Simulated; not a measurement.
# Sn8Ru2Sr2, PBE: a self-consistent calculation at fixed positions

Program: an electronic-structure code (development build), plane waves with its own PAW datasets. The cell is a known structure type with other elements put in, then strained and with its atoms displaced. It was generated, and needn't be a real material.

## Input

Lengths are in Å, energies in eV and positions fractional. Keys for the starting density, mixing and convergence are left out.

```yaml
crystal:
  lattice:
    - [-0.039525, 7.036058, -0.048339]
    - [6.927992, -0.039525, -0.002847]
    - [3.446633, 3.53901, -5.951301]
  atoms:
    - { symbol: Sn, position: [0.686796, 0.484686, 0.288466] }
    - { symbol: Sn, position: [0.541066, 0.017072, 0.25175] }
    - { symbol: Sn, position: [0.01483, 0.224514, 0.295509] }
    - { symbol: Sn, position: [0.178685, 0.713279, 0.297854] }
    - { symbol: Sn, position: [0.803007, 0.325993, 0.701892] }
    - { symbol: Sn, position: [0.911454, 0.788641, 0.719787] }
    - { symbol: Sn, position: [0.531665, 0.021068, 0.70557] }
    - { symbol: Sn, position: [0.308669, 0.508266, 0.663673] }
    - { symbol: Ru, position: [0.268355, 0.217785, 0.504251] }
    - { symbol: Ru, position: [0.716057, 0.765637, 0.465312] }
    - { symbol: Sr, position: [0.002466, 0.015981, 0.013317] }
    - { symbol: Sr, position: [0.492628, 0.501475, 0.063981] }
kpoints:
  mp_grid: { grid: [3, 3, 3], shift: [0.5, 0.5, 0.5] }
magnetization:
  spin_polarized: false
scf:
  occupations: { method: fermi_dirac }
  lower_state_search: "off"
hamiltonian:
  pseudopotentials: { kind: paw }
  xc: pbe
basis:
  ecutwfc: 420
```

## Result

- Free energy: -67037.6263 eV per cell, -5586.4689 eV per atom (its zero depends on the PAW datasets)
- Energy extrapolated to zero smearing: -67037.5516 eV per cell
- Valence electrons: 164
- k-points at the start of the run: 14
- Spin: not polarised

Electrons near each atom are the smooth valence density's integral over a sphere (radii in Å: Sn 1.40, Ru 1.40, Sr 1.40). The spheres may overlap, only waves up to 11 Å⁻¹ are summed, and the values aren't ionic charges.

| Atom | Electrons |
|---|---|
| Sn 1 | 12.43 |
| Sn 2 | 12.36 |
| Sn 3 | 12.29 |
| Sn 4 | 12.30 |
| Sn 5 | 12.27 |
| Sn 6 | 12.27 |
| Sn 7 | 12.29 |
| Sn 8 | 12.28 |
| Ru 9 | 15.11 |
| Ru 10 | 15.19 |
| Sr 11 | 8.31 |
| Sr 12 | 8.48 |

Long-wave Fourier components of the smooth valence density, as its integral over the cell times exp(-iG·r), in electrons:

| h k l | d, Å | Re | Im |
|---|---|---|---|
| 1 0 1 | 6.086 | -0.22 | 2.99 |
| 1 0 0 | 6.013 | -5.69 | 10.3 |
| 0 1 1 | 5.983 | 3.76 | 2.06 |
| 0 1 0 | 5.978 | 0.61 | -3.04 |
| 0 0 1 | 5.925 | -37.6 | -8.00 |
| 1 -1 0 | 4.964 | 13.0 | 2.30 |
| 1 1 1 | 4.909 | 10.0 | -7.31 |
| 1 -1 1 | 3.822 | -6.41 | -2.63 |
| 1 1 2 | 3.799 | 4.46 | -9.51 |
| 1 -1 -1 | 3.788 | -6.30 | -1.61 |
| 1 1 0 | 3.761 | -9.18 | 2.70 |
| 2 0 1 | 3.518 | -1.43 | -5.26 |
| 1 0 2 | 3.465 | -5.33 | -2.31 |
| 0 2 1 | 3.464 | 14.9 | 2.00 |

This state isn't known to be the ground state.
